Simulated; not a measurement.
# KIr4O8, PBE: a self-consistent calculation at fixed positions

Program: an electronic-structure code (development build), plane waves with its own PAW datasets. The cell matches entry 4338122 of the Crystallography Open Database, at 1.027 times its volume per atom.

## Input

Lengths are in Å, energies in eV and positions fractional. Keys for the starting density, mixing and convergence are left out.

```yaml
crystal:
  lattice:
    - [0.0, 0.0, 3.177899]
    - [5.069746, -5.069746, 1.58895]
    - [5.069746, 5.069746, -1.58895]
  atoms:
    - { symbol: K, position: [0.5, 0.0, 0.0] }
    - { symbol: Ir, position: [0.1664, 0.18473, 0.51753] }
    - { symbol: Ir, position: [0.35113, 0.48247, 0.18472] }
    - { symbol: Ir, position: [0.8336, 0.81527, 0.48247] }
    - { symbol: Ir, position: [0.64887, 0.51753, 0.81528] }
    - { symbol: O, position: [0.5451, 0.2951, 0.3853] }
    - { symbol: O, position: [0.8402, 0.6147, 0.2951] }
    - { symbol: O, position: [0.4549, 0.7049, 0.6147] }
    - { symbol: O, position: [0.1598, 0.3853, 0.7049] }
    - { symbol: O, position: [0.7968, 0.0516, 0.6452] }
    - { symbol: O, position: [0.8484, 0.3548, 0.0516] }
    - { symbol: O, position: [0.2032, 0.9484, 0.3548] }
    - { symbol: O, position: [0.1516, 0.6452, 0.9484] }
kpoints:
  mp_grid: { grid: [6, 3, 3], shift: [0.5, 0.0, 0.0] }
magnetization:
  spin_polarized: false
scf:
  occupations: { method: fermi_dirac }
  lower_state_search: "off"
hamiltonian:
  pseudopotentials: { kind: paw }
  xc: pbe
basis:
  ecutwfc: 420
```

## Result

- Free energy: -53809.8574 eV per cell, -4139.2198 eV per atom (its zero depends on the PAW datasets)
- Energy extrapolated to zero smearing: -53809.7222 eV per cell
- Valence electrons: 125
- k-points at the start of the run: 27
- Spin: not polarised

Electrons near each atom are the smooth valence density's integral over a sphere (radii in Å: K 1.40, Ir 1.40, O 0.95). The spheres may overlap, only waves up to 11 Å⁻¹ are summed, and the values aren't ionic charges.

| Atom | Electrons |
|---|---|
| K 1 | 7.81 |
| Ir 2 | 16.38 |
| Ir 3 | 16.38 |
| Ir 4 | 16.38 |
| Ir 5 | 16.38 |
| O 6 | 5.74 |
| O 7 | 5.74 |
| O 8 | 5.74 |
| O 9 | 5.74 |
| O 10 | 5.68 |
| O 11 | 5.68 |
| O 12 | 5.68 |
| O 13 | 5.68 |

Long-wave Fourier components of the smooth valence density, as its integral over the cell times exp(-iG·r), in electrons:

| h k l | d, Å | Re | Im |
|---|---|---|---|
| 0 0 1 | 7.170 | -18.2 | 0.00 |
| 0 1 0 | 7.170 | -18.2 | 0.00 |
| 0 1 1 | 5.070 | -22.7 | 0.00 |
| 0 1 -1 | 5.070 | -22.7 | 0.00 |
| 0 0 2 | 3.585 | 10.7 | 0.00 |
| 0 2 0 | 3.585 | 10.7 | 0.00 |
| 0 1 2 | 3.206 | 18.6 | 0.00 |
| 0 2 1 | 3.206 | 33.8 | 0.00 |
| 0 1 -2 | 3.206 | 33.8 | 0.00 |
| 0 2 -1 | 3.206 | 18.6 | 0.00 |
| 1 0 0 | 3.032 | -2.88 | 0.00 |
| 1 0 -1 | 3.032 | -2.88 | 0.00 |
| 1 1 0 | 3.032 | -2.88 | 0.00 |
| 1 1 -1 | 3.032 | -2.88 | 0.00 |

This state isn't known to be the ground state.
